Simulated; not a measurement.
# Rb2Zr2Au2Se6, a composed functional: a self-consistent calculation at fixed positions

Program: an electronic-structure code (development build), plane waves with its own PAW datasets. The cell is a known structure type with other elements put in, at an estimated volume. It was generated, and needn't be a real material.

## Input

Lengths are in Å, energies in eV and positions fractional. Keys for the starting density, mixing and convergence are left out.

```yaml
crystal:
  lattice:
    - [3.975644, 0.0, 0.0]
    - [1.987822, -8.067919, 0.0]
    - [0.0, 0.0, -10.405125]
  atoms:
    - { symbol: Rb, position: [0.74457, 0.51086, 0.75] }
    - { symbol: Rb, position: [0.25543, 0.48914, 0.25] }
    - { symbol: Zr, position: [0.0, 0.0, 0.0] }
    - { symbol: Zr, position: [0.0, 0.0, 0.5] }
    - { symbol: Au, position: [0.46521, 0.06958, 0.75] }
    - { symbol: Au, position: [0.53479, 0.93042, 0.25] }
    - { symbol: Se, position: [0.38538, 0.22924, 0.9511] }
    - { symbol: Se, position: [0.61462, 0.77076, 0.4511] }
    - { symbol: Se, position: [0.61462, 0.77076, 0.0489] }
    - { symbol: Se, position: [0.38538, 0.22924, 0.5489] }
    - { symbol: Se, position: [0.05833, 0.88334, 0.75] }
    - { symbol: Se, position: [0.94167, 0.11666, 0.25] }
kpoints:
  mp_grid: { grid: [5, 3, 2], shift: [0.0, 0.0, 0.5] }
magnetization:
  spin_polarized: false
scf:
  occupations: { method: fermi_dirac }
  lower_state_search: "off"
hamiltonian:
  pseudopotentials: { kind: paw }
  xc: { exchange: b88, correlation: pbe }
basis:
  ecutwfc: 420
```

## Result

- Free energy: -74230.5706 eV per cell, -6185.8809 eV per atom (its zero depends on the PAW datasets)
- Energy extrapolated to zero smearing: -74230.5426 eV per cell
- Valence electrons: 176
- k-points at the start of the run: 8
- Spin: not polarised

Electrons near each atom are the smooth valence density's integral over a sphere (radii in Å: Rb 1.40, Zr 1.40, Au 1.40, Se 1.40). The spheres may overlap, only waves up to 11 Å⁻¹ are summed, and the values aren't ionic charges.

| Atom | Electrons |
|---|---|
| Rb 1 | 7.47 |
| Rb 2 | 7.47 |
| Zr 3 | 9.86 |
| Zr 4 | 9.86 |
| Au 5 | 18.12 |
| Au 6 | 18.12 |
| Se 7 | 15.17 |
| Se 8 | 15.17 |
| Se 9 | 15.17 |
| Se 10 | 15.17 |
| Se 11 | 15.26 |
| Se 12 | 15.26 |

Long-wave Fourier components of the smooth valence density, as its integral over the cell times exp(-iG·r), in electrons:

| h k l | d, Å | Re | Im |
|---|---|---|---|
| 0 1 0 | 8.068 | 67.9 | 0.00 |
| 0 1 1 | 6.376 | 11.3 | 0.00 |
| 0 1 -1 | 6.376 | -11.3 | 0.00 |
| 0 0 2 | 5.203 | -9.25 | 0.00 |
| 0 1 2 | 4.372 | -12.9 | 0.00 |
| 0 1 -2 | 4.372 | -12.9 | 0.00 |
| 0 2 0 | 4.034 | -2.15 | 0.00 |
| 1 0 0 | 3.860 | -27.1 | 0.00 |
| 1 1 0 | 3.860 | -27.1 | 0.00 |
| 0 2 1 | 3.761 | 1.74 | 0.00 |
| 0 2 -1 | 3.761 | -1.74 | 0.00 |
| 1 0 1 | 3.619 | 14.0 | 0.00 |
| 1 0 -1 | 3.619 | -14.0 | 0.00 |
| 1 1 1 | 3.619 | -14.0 | 0.00 |

This state isn't known to be the ground state.
